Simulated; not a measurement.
# Sc4Ge4Au4, r2SCAN: a self-consistent calculation at fixed positions

Program: an electronic-structure code (development build), plane waves with its own PAW datasets. The cell is strained, with displaced atoms. It was generated, and needn't be a real material.

## Input

Lengths are in Å, energies in eV and positions fractional. Keys for the starting density, mixing and convergence are left out.

```yaml
crystal:
  lattice:
    - [6.638186, 3.720224, 0.012357]
    - [-2.216137, 3.726128, -0.047847]
    - [0.047833, -0.060175, 7.244014]
  atoms:
    - { symbol: Sc, position: [0.005692, 0.968605, 0.003238] }
    - { symbol: Sc, position: [0.517061, 0.582963, 0.992174] }
    - { symbol: Sc, position: [0.014843, 0.916566, 0.489473] }
    - { symbol: Sc, position: [0.465719, 0.5366, 0.553919] }
    - { symbol: Ge, position: [0.197481, 0.505412, 0.300961] }
    - { symbol: Ge, position: [0.733216, 0.021926, 0.325338] }
    - { symbol: Ge, position: [0.358203, 0.919911, 0.795235] }
    - { symbol: Ge, position: [0.853035, 0.4706, 0.807613] }
    - { symbol: Au, position: [0.180327, 0.489376, 0.718018] }
    - { symbol: Au, position: [0.679237, 0.976571, 0.706734] }
    - { symbol: Au, position: [0.360159, 0.040837, 0.197031] }
    - { symbol: Au, position: [0.841403, 0.556231, 0.208895] }
kpoints:
  mp_grid: { grid: [3, 4, 3], shift: [0.5, 0.5, 0.0] }
magnetization:
  spin_polarized: false
scf:
  occupations: { method: fermi_dirac }
  lower_state_search: "off"
hamiltonian:
  pseudopotentials: { kind: paw }
  xc: r2scan
basis:
  ecutwfc: 500
```

## Result

- Free energy: -78433.6044 eV per cell, -6536.1337 eV per atom (its zero depends on the PAW datasets)
- Energy extrapolated to zero smearing: -78433.5568 eV per cell
- Valence electrons: 176
- k-points at the start of the run: 18
- Spin: not polarised

Electrons near each atom are the smooth valence density's integral over a sphere (radii in Å: Sc 1.40, Ge 1.40, Au 1.40). The spheres may overlap, only waves up to 11 Å⁻¹ are summed, and the values aren't ionic charges.

| Atom | Electrons |
|---|---|
| Sc 1 | 9.39 |
| Sc 2 | 9.52 |
| Sc 3 | 9.55 |
| Sc 4 | 9.64 |
| Ge 5 | 13.09 |
| Ge 6 | 13.20 |
| Ge 7 | 13.44 |
| Ge 8 | 13.09 |
| Au 9 | 18.17 |
| Au 10 | 18.07 |
| Au 11 | 17.96 |
| Au 12 | 18.13 |

Long-wave Fourier components of the smooth valence density, as the integral over the cell of the density times exp(-iG·r), in electrons:

| h k l | d, Å | Re | Im |
|---|---|---|---|
| 1 0 0 | 7.607 | 0.95 | -0.26 |
| 0 0 1 | 7.243 | 0.77 | 4.08 |
| 1 0 1 | 5.253 | 0.54 | -5.34 |
| 1 0 -1 | 5.238 | -3.45 | 6.43 |
| 0 1 0 | 4.333 | -0.98 | 16.4 |
| 1 -1 0 | 3.808 | -16.0 | 9.65 |
| 2 0 0 | 3.804 | -21.8 | 16.9 |
| 0 1 -1 | 3.754 | 3.17 | 4.76 |
| 1 1 0 | 3.724 | -18.9 | 7.89 |
| 0 1 1 | 3.684 | -5.55 | -2.97 |
| 0 0 2 | 3.621 | -51.0 | -2.57 |
| 1 -1 1 | 3.399 | -22.3 | -30.8 |
| 2 0 1 | 3.371 | 23.0 | 23.0 |
| 2 0 -1 | 3.364 | -6.44 | 12.4 |

This state isn't known to be the ground state.
